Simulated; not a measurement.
# Ta2Se4, a composed functional: a self-consistent calculation at fixed positions

Program: an electronic-structure code (development build), plane waves with its own PAW datasets. The cell is a known structure type with other elements put in, then strained and with its atoms displaced. It was generated, and needn't be a real material.

## Input

Lengths are in Å, energies in eV and positions fractional. Keys for the starting density, mixing and convergence are left out.

```yaml
crystal:
  lattice:
    - [1.669827, 2.929406, 0.018107]
    - [-1.670823, 2.929981, -0.01252]
    - [0.121648, 0.012812, 13.208581]
  atoms:
    - { symbol: Ta, position: [0.358254, 0.26275, 0.267202] }
    - { symbol: Ta, position: [0.691796, 0.644145, 0.741088] }
    - { symbol: Se, position: [0.329547, 0.347205, 0.624098] }
    - { symbol: Se, position: [0.740629, 0.572074, 0.140465] }
    - { symbol: Se, position: [0.321328, 0.338673, 0.892674] }
    - { symbol: Se, position: [0.717182, 0.572521, 0.374369] }
kpoints:
  mp_grid: { grid: [6, 6, 2], shift: [0.0, 0.0, 0.0] }
magnetization:
  spin_polarized: false
scf:
  occupations: { method: fermi_dirac, width: 0.0982 }
  lower_state_search: "off"
hamiltonian:
  pseudopotentials: { kind: paw }
  xc: { exchange: rpw86, correlation: pbe }
basis:
  ecutwfc: 420
```

## Result

- Free energy: -42022.1135 eV per cell, -7003.6856 eV per atom (its zero depends on the PAW datasets)
- Energy extrapolated to zero smearing: -42022.0358 eV per cell
- Valence electrons: 90
- k-points at the start of the run: 40
- Spin: not polarised

Electrons near each atom are the smooth valence density's integral over a sphere (radii in Å: Ta 1.40, Se 1.40). The spheres may overlap, only waves up to 11 Å⁻¹ are summed, and the values aren't ionic charges.

| Atom | Electrons |
|---|---|
| Ta 1 | 11.66 |
| Ta 2 | 11.28 |
| Se 3 | 15.38 |
| Se 4 | 15.24 |
| Se 5 | 14.93 |
| Se 6 | 15.56 |

Long-wave Fourier components of the smooth valence density, as its integral over the cell times exp(-iG·r), in electrons:

| h k l | d, Å | Re | Im |
|---|---|---|---|
| 0 0 1 | 13.207 | -2.01 | -2.37 |
| 0 0 2 | 6.603 | -21.3 | 1.06 |
| 0 0 3 | 4.402 | 5.66 | 5.53 |
| 0 0 4 | 3.302 | -30.5 | 7.45 |
| 1 1 0 | 2.930 | -25.2 | -2.74 |
| 0 1 0 | 2.902 | -35.4 | -9.78 |
| 1 0 0 | 2.901 | -18.8 | 3.12 |
| 1 1 1 | 2.861 | -18.7 | 0.56 |
| 1 1 -1 | 2.859 | 16.4 | 1.59 |
| 1 0 1 | 2.844 | 19.1 | -3.91 |
| 0 1 -1 | 2.844 | -6.70 | -3.83 |
| 0 1 1 | 2.826 | 8.51 | 2.29 |
| 1 0 -1 | 2.824 | -15.7 | 1.48 |
| 1 1 2 | 2.680 | 6.47 | 4.80 |

This state isn't known to be the ground state.
